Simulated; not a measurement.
# ZnLuNa2Sb2, a composed functional: a self-consistent calculation at fixed positions

Program: an electronic-structure code (development build), plane waves with its own PAW datasets. The cell is a crystal's, with a point defect. It was generated, and needn't be a real material.

## Input

Lengths are in Å, energies in eV and positions fractional. Keys for the starting density, mixing and convergence are left out.

```yaml
crystal:
  lattice:
    - [4.565213, 0.000676, -0.002552]
    - [0.000676, 4.544445, 0.037469]
    - [-0.004305, 0.063209, 7.724042]
  atoms:
    - { symbol: Zn, position: [0.757821, 0.26032, 0.496884] }
    - { symbol: Lu, position: [0.255193, 0.732551, 0.508583] }
    - { symbol: Na, position: [0.273575, 0.251656, 0.169751] }
    - { symbol: Na, position: [0.748403, 0.777831, 0.852622] }
    - { symbol: Sb, position: [0.25221, 0.255887, 0.710282] }
    - { symbol: Sb, position: [0.751932, 0.726706, 0.280878] }
kpoints:
  mp_grid: { grid: [4, 4, 3], shift: [0.5, 0.0, 0.5] }
magnetization:
  spin_polarized: false
scf:
  occupations: { method: fermi_dirac }
  lower_state_search: "off"
hamiltonian:
  pseudopotentials: { kind: paw }
  xc: { exchange: b88, correlation: vwn5 }
basis:
  ecutwfc: 420
```

## Result

- Free energy: -34342.9760 eV per cell, -5723.8293 eV per atom (its zero depends on the PAW datasets)
- Energy extrapolated to zero smearing: -34342.9347 eV per cell
- Valence electrons: 85
- k-points at the start of the run: 24
- Spin: not polarised

Electrons near each atom are the smooth valence density's integral over a sphere (radii in Å: Zn 1.40, Lu 1.40, Na 1.40, Sb 1.40). The spheres may overlap, only waves up to 11 Å⁻¹ are summed, and the values aren't ionic charges.

| Atom | Electrons |
|---|---|
| Zn 1 | 11.26 |
| Lu 2 | 23.12 |
| Na 3 | 8.21 |
| Na 4 | 8.22 |
| Sb 5 | 13.39 |
| Sb 6 | 13.34 |

Long-wave Fourier components of the smooth valence density, as its integral over the cell times exp(-iG·r), in electrons:

| h k l | d, Å | Re | Im |
|---|---|---|---|
| 0 0 1 | 7.723 | -31.4 | 0.22 |
| 1 0 0 | 4.565 | -1.41 | -10.6 |
| 0 1 0 | 4.544 | -3.84 | 10.4 |
| 0 1 1 | 3.945 | 11.6 | -6.38 |
| 1 0 -1 | 3.932 | -10.7 | 10.9 |
| 1 0 1 | 3.928 | 9.95 | 12.1 |
| 0 1 -1 | 3.889 | -3.75 | -10.6 |
| 0 0 2 | 3.862 | 3.52 | -1.97 |
| 1 1 0 | 3.221 | -5.77 | 1.80 |
| 1 -1 0 | 3.220 | 5.81 | 1.45 |
| 1 -1 -1 | 2.985 | 32.1 | -0.53 |
| 1 1 1 | 2.984 | -30.3 | 2.18 |
| 0 1 2 | 2.967 | -18.5 | 10.9 |
| 1 1 -1 | 2.962 | -26.9 | -0.40 |

This state isn't known to be the ground state.
